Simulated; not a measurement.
# F9Co3Cs3, r2SCAN +U: a self-consistent calculation at fixed positions

Program: an electronic-structure code (development build), plane waves with its own PAW datasets. The cell matches entry 1527098 of the Crystallography Open Database, at 0.985 times its volume per atom.

## Input

Lengths are in Å, energies in eV and positions fractional. Keys for the starting density, mixing and convergence are left out.

```yaml
crystal:
  lattice:
    - [3.081337, 5.337031, 0.0]
    - [-3.081337, 5.337031, 0.0]
    - [-3.081337, 1.779007, 7.498554]
  atoms:
    - { symbol: F, position: [0.7036, 0.0188, 0.6848] }
    - { symbol: F, position: [0.2776, 0.0188, 0.6848] }
    - { symbol: F, position: [0.7036, 0.5928, 0.6848] }
    - { symbol: F, position: [0.7224, 0.9812, 0.3152] }
    - { symbol: F, position: [0.2964, 0.9812, 0.3152] }
    - { symbol: F, position: [0.2964, 0.4072, 0.3152] }
    - { symbol: Co, position: [0.5, 0.0, 0.5] }
    - { symbol: Cs, position: [0.0, 0.0, 0.0] }
    - { symbol: F, position: [0.5, 0.5, 0.0] }
    - { symbol: F, position: [0.0, 0.5, 0.0] }
    - { symbol: F, position: [0.5, 0.0, 0.0] }
    - { symbol: Co, position: [0.3776, 0.2448, 0.1328] }
    - { symbol: Co, position: [0.6224, 0.7552, 0.8672] }
    - { symbol: Cs, position: [0.2192, 0.5616, 0.6576] }
    - { symbol: Cs, position: [0.7808, 0.4384, 0.3424] }
kpoints:
  mp_grid: { grid: [4, 4, 3], shift: [0.0, 0.0, 0.5] }
magnetization:
  spin_polarized: false
scf:
  occupations: { method: fermi_dirac }
  lower_state_search: "off"
hamiltonian:
  pseudopotentials: { kind: paw }
  xc: r2scan
  hubbard:
    projectors: all-electron-ortho-atomic
    sites: [{ species: Co, l: d, u_eff: 3.18 }]
basis:
  ecutwfc: 500
```

## Result

- Free energy: -39743.1584 eV per cell, -2649.5439 eV per atom (its zero depends on the PAW datasets)
- Energy extrapolated to zero smearing: -39743.0251 eV per cell
- Valence electrons: 141
- k-points at the start of the run: 17
- Spin: not polarised

Electrons near each atom are the smooth valence density's integral over a sphere (radii in Å: F 0.96, Co 1.39, Cs 1.40). The spheres may overlap, only waves up to 11 Å⁻¹ are summed, and the values aren't ionic charges.

| Atom | Electrons |
|---|---|
| F 1 | 6.72 |
| F 2 | 6.72 |
| F 3 | 6.73 |
| F 4 | 6.72 |
| F 5 | 6.72 |
| F 6 | 6.73 |
| Co 7 | 16.51 |
| Cs 8 | 6.73 |
| F 9 | 6.74 |
| F 10 | 6.74 |
| F 11 | 6.73 |
| Co 12 | 16.54 |
| Co 13 | 16.54 |
| Cs 14 | 6.71 |
| Cs 15 | 6.71 |

Eigenvalues of the Hubbard occupation matrices (for one spin):

- Co 7 3d: 0.13 0.58 1.00 1.00 1.00
- Co 12 3d: 0.14 0.56 1.00 1.00 1.00
- Co 13 3d: 0.14 0.56 1.00 1.00 1.00

Long-wave Fourier components of the smooth valence density, as its integral over the cell times exp(-iG·r), in electrons:

| h k l | d, Å | Re | Im |
|---|---|---|---|
| 0 0 1 | 7.499 | 8.91 | 0.00 |
| 1 0 0 | 5.193 | -44.5 | 0.00 |
| 0 1 1 | 5.193 | -44.4 | 0.00 |
| 1 1 0 | 5.193 | -44.5 | 0.00 |
| 1 0 -1 | 4.822 | 19.3 | 0.00 |
| 0 1 0 | 4.822 | 19.2 | 0.00 |
| 1 1 1 | 4.822 | 19.3 | 0.00 |
| 1 0 1 | 3.871 | -15.8 | 0.00 |
| 1 1 -1 | 3.871 | -15.8 | 0.00 |
| 0 1 2 | 3.871 | -15.6 | 0.00 |
| 0 0 2 | 3.749 | 5.15 | 0.00 |
| 1 0 -2 | 3.440 | 9.09 | 0.00 |
| 0 1 -1 | 3.440 | 9.29 | 0.00 |
| 1 1 2 | 3.440 | 9.09 | 0.00 |

A later search on this cell and these settings reached a state 3.2 meV per atom lower, so the state above isn't the ground state.
